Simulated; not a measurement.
# Ni2GeMn, PBE: a self-consistent calculation at fixed positions

Program: an electronic-structure code (development build), plane waves with its own PAW datasets. The cell is disordered. It was generated, and needn't be a real material.

## Input

Lengths are in Å, energies in eV and positions fractional. Keys for the starting density, mixing and convergence are left out.

```yaml
crystal:
  lattice:
    - [3.674589, -0.194453, 0.062491]
    - [0.048609, 3.856578, -0.084579]
    - [-0.501004, 0.116948, 3.465105]
  atoms:
    - { symbol: Ni, position: [0.675854, 0.120286, 0.464336] }
    - { symbol: Ni, position: [0.163871, 0.743695, 0.345047] }
    - { symbol: Ge, position: [0.754146, 0.620781, 0.812547] }
    - { symbol: Mn, position: [0.249227, 0.24098, 0.908106] }
kpoints:
  mp_grid: { grid: [5, 5, 5], shift: [0.5, 0.0, 0.0] }
magnetization:
  spin_polarized: false
scf:
  occupations: { method: fermi_dirac }
  lower_state_search: "off"
hamiltonian:
  pseudopotentials: { kind: paw }
  xc: pbe
basis:
  ecutwfc: 420
```

## Result

- Free energy: -19872.2174 eV per cell, -4968.0544 eV per atom (its zero depends on the PAW datasets)
- Energy extrapolated to zero smearing: -19872.1195 eV per cell
- Valence electrons: 65
- k-points at the start of the run: 63
- Spin: not polarised

Electrons near each atom are the smooth valence density's integral over a sphere (radii in Å: Ni 1.38, Ge 1.40, Mn 1.40). The spheres may overlap, only waves up to 11 Å⁻¹ are summed, and the values aren't ionic charges.

| Atom | Electrons |
|---|---|
| Ni 1 | 18.10 |
| Ni 2 | 17.99 |
| Ge 3 | 13.56 |
| Mn 4 | 14.81 |

Long-wave Fourier components of the smooth valence density, as the integral over the cell of the density times exp(-iG·r), in electrons:

| h k l | d, Å | Re | Im |
|---|---|---|---|
| 0 1 0 | 3.855 | 3.07 | 0.39 |
| 1 0 0 | 3.647 | 1.32 | -0.38 |
| 0 0 1 | 3.474 | -8.84 | 0.62 |
| 1 -1 0 | 2.703 | -7.64 | -9.04 |
| 1 0 -1 | 2.693 | 11.7 | -5.68 |
| 1 1 0 | 2.598 | -1.53 | 12.2 |
| 0 1 1 | 2.587 | -2.67 | -11.4 |
| 0 1 -1 | 2.575 | -18.7 | 3.09 |
| 1 0 1 | 2.369 | -7.10 | -12.5 |
| 1 -1 -1 | 2.243 | 23.1 | -23.5 |
| 1 1 -1 | 2.174 | -30.0 | 1.51 |
| 1 -1 1 | 2.039 | 25.0 | 15.5 |
| 1 1 1 | 1.998 | -4.04 | -32.0 |
| 0 2 0 | 1.927 | -16.2 | -18.7 |

This state isn't known to be the ground state. Spin polarisation was switched off, and a magnetic state may lie much lower.
